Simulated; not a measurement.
# Tl6Na6, r2SCAN: a self-consistent calculation at fixed positions

Program: an electronic-structure code (development build), plane waves with its own PAW datasets. The cell is a slab in vacuum. It was generated, and needn't be a real material.

## Input

Lengths are in Å, energies in eV and positions fractional. Keys for the starting density, mixing and convergence are left out.

```yaml
crystal:
  lattice:
    - [5.417038, 0.0, 0.0]
    - [2.72051, -4.628006, 0.0]
    - [0.0, 0.0, 28.90909056]
  atoms:
    - { symbol: Tl, position: [0.697685, 0.882161, 0.42008564] }
    - { symbol: Tl, position: [0.011981, 0.179393, 0.56854469] }
    - { symbol: Tl, position: [0.447853, 0.384333, 0.70597484] }
    - { symbol: Tl, position: [0.718907, 0.8345, 0.29402516] }
    - { symbol: Tl, position: [0.026804, 0.143213, 0.46058027] }
    - { symbol: Tl, position: [0.424507, 0.407348, 0.5988964] }
    - { symbol: Na, position: [0.109823, 0.125417, 0.32889866] }
    - { symbol: Na, position: [0.457151, 0.500539, 0.4703476] }
    - { symbol: Na, position: [0.707547, 0.708283, 0.62615308] }
    - { symbol: Na, position: [0.487184, 0.426245, 0.37334392] }
    - { symbol: Na, position: [0.822587, 0.758267, 0.5098792] }
    - { symbol: Na, position: [0.119142, 0.009211, 0.67829443] }
kpoints:
  mp_grid: { grid: [4, 4, 1], shift: [0.0, 0.0, 0.0] }
magnetization:
  spin_polarized: false
scf:
  occupations: { method: fermi_dirac, width: 0.0236 }
  lower_state_search: "off"
hamiltonian:
  pseudopotentials: { kind: paw }
  xc: r2scan
efield:
  axis: 3
  dipole_correction: true
basis:
  ecutwfc: 500
```

## Result

- Free energy: -77681.3340 eV per cell, -6473.4445 eV per atom (its zero depends on the PAW datasets)
- Energy extrapolated to zero smearing: -77681.3268 eV per cell
- Valence electrons: 132
- k-points at the start of the run: 10
- Spin: not polarised

Electrons near each atom are the smooth valence density's integral over a sphere (radii in Å: Tl 1.40, Na 1.40). The spheres may overlap, only waves up to 11 Å⁻¹ are summed, and the values aren't ionic charges.

| Atom | Electrons |
|---|---|
| Tl 1 | 11.35 |
| Tl 2 | 11.33 |
| Tl 3 | 11.24 |
| Tl 4 | 11.20 |
| Tl 5 | 11.35 |
| Tl 6 | 11.34 |
| Na 7 | 8.23 |
| Na 8 | 8.36 |
| Na 9 | 8.30 |
| Na 10 | 8.27 |
| Na 11 | 8.35 |
| Na 12 | 8.26 |

Long-wave Fourier components of the smooth valence density, as its integral over the cell times exp(-iG·r), in electrons:

| h k l | d, Å | Re | Im |
|---|---|---|---|
| 0 0 1 | 28.909 | -91.5 | 2.59 |
| 0 0 2 | 14.454 | 15.1 | -2.28 |
| 0 0 3 | 9.636 | 22.0 | -1.12 |
| 0 0 4 | 7.227 | -6.90 | 5.66 |
| 0 0 5 | 5.782 | -11.9 | -9.86 |
| 0 0 6 | 4.818 | 1.91 | 13.7 |
| 1 1 0 | 4.681 | 6.71 | -0.04 |
| 1 0 0 | 4.670 | -5.82 | 10.4 |
| 0 1 0 | 4.628 | 3.88 | -7.52 |
| 1 1 1 | 4.620 | -8.13 | 16.3 |
| 1 1 -1 | 4.620 | -4.05 | -11.0 |
| 1 0 1 | 4.610 | 13.1 | -12.4 |
| 1 0 -1 | 4.610 | -12.9 | -5.55 |
| 0 1 1 | 4.570 | 8.42 | -6.76 |

This state isn't known to be the ground state.
